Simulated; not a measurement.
# CH4, a composed functional: a self-consistent calculation at fixed positions

Program: an electronic-structure code (development build), plane waves with its own PAW datasets. The system is an isolated atom, molecule or cluster in a periodic box.

## Input

Lengths are in Å, energies in eV and positions fractional. Keys for the starting density, mixing and convergence are left out.

```yaml
crystal:
  lattice:
    - [10.435684, 0.0, 0.0]
    - [0.0, 10.540918, 0.0]
    - [0.0, 0.0, 10.630461]
  atoms:
    - { symbol: C, position: [0.497072781, 0.514611655, 0.503041321] }
    - { symbol: H, position: [0.449411233, 0.57164854, 0.575256681] }
    - { symbol: H, position: [0.567329041, 0.563861364, 0.472770202] }
    - { symbol: H, position: [0.521647366, 0.42835146, 0.523674294] }
    - { symbol: H, position: [0.432670959, 0.503615968, 0.424743319] }
kpoints:
  mp_grid: { grid: [1, 1, 1], shift: [0.0, 0.0, 0.0] }
magnetization:
  spin_polarized: false
scf:
  occupations: { method: fermi_dirac }
  lower_state_search: "off"
hamiltonian:
  pseudopotentials: { kind: paw }
  xc: { exchange: r2scan, correlation: pbe }
basis:
  ecutwfc: 500
```

## Result

- Free energy: -316.4995 eV per cell, -63.2999 eV per atom (its zero depends on the PAW datasets)
- Energy extrapolated to zero smearing: -316.4995 eV per cell
- Valence electrons: 8
- k-points at the start of the run: 1
- Spin: not polarised

Electrons near each atom are the smooth valence density's integral over a sphere (radii in Å: C 1.06, H 0.66). The spheres may overlap, only waves up to 11 Å⁻¹ are summed, and the values aren't ionic charges.

| Atom | Electrons |
|---|---|
| C 1 | 4.93 |
| H 2 | 0.87 |
| H 3 | 1.08 |
| H 4 | 1.05 |
| H 5 | 0.90 |

Long-wave Fourier components of the smooth valence density, as its integral over the cell times exp(-iG·r), in electrons:

| h k l | d, Å | Re | Im |
|---|---|---|---|
| 0 0 1 | 10.630 | -7.47 | 0.06 |
| 0 1 0 | 10.541 | -7.43 | 0.75 |
| 1 0 0 | 10.436 | -7.47 | -0.25 |
| 0 1 1 | 7.485 | 6.90 | -0.70 |
| 0 1 -1 | 7.485 | 7.00 | -0.66 |
| 1 0 1 | 7.447 | 6.99 | 0.09 |
| 1 0 -1 | 7.447 | 6.99 | 0.26 |
| 1 1 0 | 7.416 | 6.99 | -0.43 |
| 1 -1 0 | 7.416 | 6.91 | 0.92 |
| 1 1 1 | 6.082 | -6.48 | 0.55 |
| 1 1 -1 | 6.082 | -6.59 | 0.32 |
| 1 -1 1 | 6.082 | -6.51 | -0.82 |
| 1 -1 -1 | 6.082 | -6.44 | -0.76 |
| 0 0 2 | 5.315 | 6.12 | -0.10 |

This state isn't known to be the ground state.
